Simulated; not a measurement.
# Ga2MnCo, PBE: a self-consistent calculation at fixed positions

Program: an electronic-structure code (development build), plane waves with its own PAW datasets. The cell is disordered. It was generated, and needn't be a real material.

## Input

Lengths are in Å, energies in eV and positions fractional. Keys for the starting density, mixing and convergence are left out.

```yaml
crystal:
  lattice:
    - [3.223861, 0.557834, -0.513849]
    - [-0.237365, 3.981356, 0.077492]
    - [0.394793, -0.563062, 4.08618]
  atoms:
    - { symbol: Ga, position: [0.039936, 0.448805, 0.926308] }
    - { symbol: Ga, position: [0.496751, 0.942014, 0.066477] }
    - { symbol: Mn, position: [0.472795, 0.471938, 0.437411] }
    - { symbol: Co, position: [0.933694, 0.919337, 0.618652] }
kpoints:
  mp_grid: { grid: [6, 5, 5], shift: [0.0, 0.0, 0.5] }
magnetization:
  spin_polarized: false
scf:
  occupations: { method: fermi_dirac }
  lower_state_search: "off"
hamiltonian:
  pseudopotentials: { kind: paw }
  xc: pbe
basis:
  ecutwfc: 420
```

## Result

- Free energy: -16589.9893 eV per cell, -4147.4973 eV per atom (its zero depends on the PAW datasets)
- Energy extrapolated to zero smearing: -16589.8974 eV per cell
- Valence electrons: 58
- k-points at the start of the run: 76
- Spin: not polarised

Electrons near each atom are the smooth valence density's integral over a sphere (radii in Å: Ga 1.40, Mn 1.40, Co 1.39). The spheres may overlap, only waves up to 11 Å⁻¹ are summed, and the values aren't ionic charges.

| Atom | Electrons |
|---|---|
| Ga 1 | 12.52 |
| Ga 2 | 12.43 |
| Mn 3 | 14.66 |
| Co 4 | 16.92 |

Long-wave Fourier components of the smooth valence density, as its integral over the cell times exp(-iG·r), in electrons:

| h k l | d, Å | Re | Im |
|---|---|---|---|
| 0 0 1 | 4.102 | -2.81 | 5.49 |
| 0 1 0 | 3.940 | 0.44 | 5.18 |
| 1 0 0 | 3.284 | 0.94 | 0.89 |
| 0 1 -1 | 3.019 | 3.74 | -6.64 |
| 0 1 1 | 2.692 | -0.94 | 1.58 |
| 1 0 -1 | 2.658 | 3.47 | -22.2 |
| 1 1 0 | 2.654 | -0.18 | 8.92 |
| 1 0 1 | 2.479 | -2.57 | 13.4 |
| 1 -1 0 | 2.409 | 5.74 | 5.97 |
| 1 1 -1 | 2.379 | -20.4 | -13.1 |
| 1 1 1 | 2.103 | -28.9 | -10.4 |
| 1 -1 1 | 2.094 | -26.1 | 10.1 |
| 1 -1 -1 | 2.062 | -25.5 | 2.61 |
| 0 0 2 | 2.051 | 15.0 | -3.93 |

This state isn't known to be the ground state.
